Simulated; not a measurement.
# CaAl2Ge2, r2SCAN: a self-consistent calculation at fixed positions

Program: an electronic-structure code (development build), plane waves with its own PAW datasets. The cell is a known structure type with other elements put in, then strained and with its atoms displaced. It was generated, and needn't be a real material.

## Input

Lengths are in Å, energies in eV and positions fractional. Keys for the starting density, mixing and convergence are left out.

```yaml
crystal:
  lattice:
    - [2.135646, 3.637523, -0.014082]
    - [-2.125475, 3.631651, -0.045067]
    - [0.053605, -0.059079, 7.276258]
  atoms:
    - { symbol: Ca, position: [0.995454, 0.970634, 0.003251] }
    - { symbol: Al, position: [0.304893, 0.371018, 0.63916] }
    - { symbol: Al, position: [0.677354, 0.649947, 0.357929] }
    - { symbol: Ge, position: [0.308504, 0.303825, 0.269667] }
    - { symbol: Ge, position: [0.681486, 0.662772, 0.747137] }
kpoints:
  mp_grid: { grid: [5, 5, 3], shift: [0.5, 0.0, 0.5] }
magnetization:
  spin_polarized: false
scf:
  occupations: { method: fermi_dirac }
  lower_state_search: "off"
hamiltonian:
  pseudopotentials: { kind: paw }
  xc: r2scan
basis:
  ecutwfc: 500
```

## Result

- Free energy: -11510.3635 eV per cell, -2302.0727 eV per atom (its zero depends on the PAW datasets)
- Energy extrapolated to zero smearing: -11510.3594 eV per cell
- Valence electrons: 44
- k-points at the start of the run: 38
- Spin: not polarised

Electrons near each atom are the smooth valence density's integral over a sphere (radii in Å: Ca 1.40, Al 1.40, Ge 1.40). The spheres may overlap, only waves up to 11 Å⁻¹ are summed, and the values aren't ionic charges.

| Atom | Electrons |
|---|---|
| Ca 1 | 8.42 |
| Al 2 | 2.02 |
| Al 3 | 2.02 |
| Ge 4 | 13.22 |
| Ge 5 | 13.17 |

Long-wave Fourier components of the smooth valence density, as its integral over the cell times exp(-iG·r), in electrons:

| h k l | d, Å | Re | Im |
|---|---|---|---|
| 0 0 1 | 7.275 | 4.05 | -0.08 |
| 1 0 0 | 3.680 | -2.70 | -0.12 |
| 0 1 0 | 3.671 | -4.09 | 0.28 |
| 0 0 2 | 3.638 | -15.2 | 1.98 |
| 1 1 0 | 3.634 | -8.81 | -0.59 |
| 0 1 -1 | 3.305 | 24.6 | 4.26 |
| 1 0 1 | 3.290 | -11.1 | 0.53 |
| 1 0 -1 | 3.278 | 24.7 | 1.90 |
| 1 1 -1 | 3.272 | -6.93 | -1.31 |
| 0 1 1 | 3.250 | -10.6 | 0.00 |
| 1 1 1 | 3.230 | 21.3 | 2.47 |
| 0 1 -2 | 2.611 | 10.3 | 2.17 |
| 1 0 2 | 2.593 | 13.7 | -0.76 |
| 1 1 -2 | 2.592 | 17.6 | 4.50 |

This state isn't known to be the ground state.
